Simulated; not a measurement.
# Cu4Te8Cl4, r2SCAN: a self-consistent calculation at fixed positions

Program: an electronic-structure code (development build), plane waves with its own PAW datasets. The cell is a known structure type with other elements put in, then strained and with its atoms displaced. It was generated, and needn't be a real material.

## Input

Lengths are in Å, energies in eV and positions fractional. Keys for the starting density, mixing and convergence are left out.

```yaml
crystal:
  lattice:
    - [7.98472, -0.110036, -0.01013]
    - [-0.06498, 4.755695, 0.029615]
    - [-2.728918, 0.103926, 10.756427]
  atoms:
    - { symbol: Cu, position: [0.542493, 0.140817, 0.252716] }
    - { symbol: Cu, position: [0.958044, 0.646775, 0.248033] }
    - { symbol: Cu, position: [0.462443, 0.863997, 0.747181] }
    - { symbol: Cu, position: [0.037977, 0.359019, 0.752074] }
    - { symbol: Te, position: [0.925585, 0.278924, 0.350672] }
    - { symbol: Te, position: [0.567399, 0.781517, 0.142523] }
    - { symbol: Te, position: [0.060127, 0.720765, 0.640927] }
    - { symbol: Te, position: [0.430407, 0.210425, 0.860111] }
    - { symbol: Cl, position: [0.295693, 0.892518, 0.389116] }
    - { symbol: Cl, position: [0.202273, 0.395865, 0.116471] }
    - { symbol: Cl, position: [0.699587, 0.102043, 0.613556] }
    - { symbol: Cl, position: [0.794348, 0.608315, 0.88686] }
    - { symbol: Te, position: [0.634496, 0.497456, 0.357942] }
    - { symbol: Te, position: [0.86719, 0.012272, 0.139822] }
    - { symbol: Te, position: [0.367017, 0.501472, 0.641118] }
    - { symbol: Te, position: [0.133911, 0.002299, 0.853848] }
kpoints:
  mp_grid: { grid: [3, 4, 2], shift: [0.5, 0.5, 0.5] }
magnetization:
  spin_polarized: false
scf:
  occupations: { method: fermi_dirac }
  lower_state_search: "off"
hamiltonian:
  pseudopotentials: { kind: paw }
  xc: r2scan
basis:
  ecutwfc: 500
```

## Result

- Free energy: -86811.7431 eV per cell, -5425.7339 eV per atom (its zero depends on the PAW datasets)
- Energy extrapolated to zero smearing: -86811.7414 eV per cell
- Valence electrons: 232
- k-points at the start of the run: 12
- Spin: not polarised

Electrons near each atom are the smooth valence density's integral over a sphere (radii in Å: Cu 1.40, Te 1.40, Cl 1.28). The spheres may overlap, only waves up to 11 Å⁻¹ are summed, and the values aren't ionic charges.

| Atom | Electrons |
|---|---|
| Cu 1 | 19.27 |
| Cu 2 | 19.26 |
| Cu 3 | 19.22 |
| Cu 4 | 19.34 |
| Te 5 | 14.50 |
| Te 6 | 14.41 |
| Te 7 | 14.41 |
| Te 8 | 14.45 |
| Cl 9 | 6.15 |
| Cl 10 | 6.15 |
| Cl 11 | 6.15 |
| Cl 12 | 6.16 |
| Te 13 | 14.46 |
| Te 14 | 14.41 |
| Te 15 | 14.35 |
| Te 16 | 14.52 |

Long-wave Fourier components of the smooth valence density, as its integral over the cell times exp(-iG·r), in electrons:

| h k l | d, Å | Re | Im |
|---|---|---|---|
| 0 0 1 | 10.752 | 0.07 | -0.34 |
| 1 0 0 | 7.735 | -0.03 | 1.97 |
| 1 0 -1 | 7.175 | -55.3 | -0.20 |
| 1 0 1 | 5.653 | 49.2 | -0.09 |
| 0 0 2 | 5.376 | -89.0 | -0.56 |
| 1 0 -2 | 5.035 | -1.55 | -0.42 |
| 0 1 0 | 4.754 | 1.91 | -0.77 |
| 0 1 1 | 4.368 | 22.2 | -0.21 |
| 0 1 -1 | 4.328 | 23.6 | -2.20 |
| 1 -1 0 | 4.093 | -22.4 | -0.47 |
| 1 -1 -1 | 4.019 | 33.2 | 0.72 |
| 1 1 0 | 4.008 | -21.6 | -0.32 |
| 1 0 2 | 3.978 | -1.33 | -1.82 |
| 2 0 -1 | 3.964 | -0.15 | -1.53 |

This state isn't known to be the ground state.
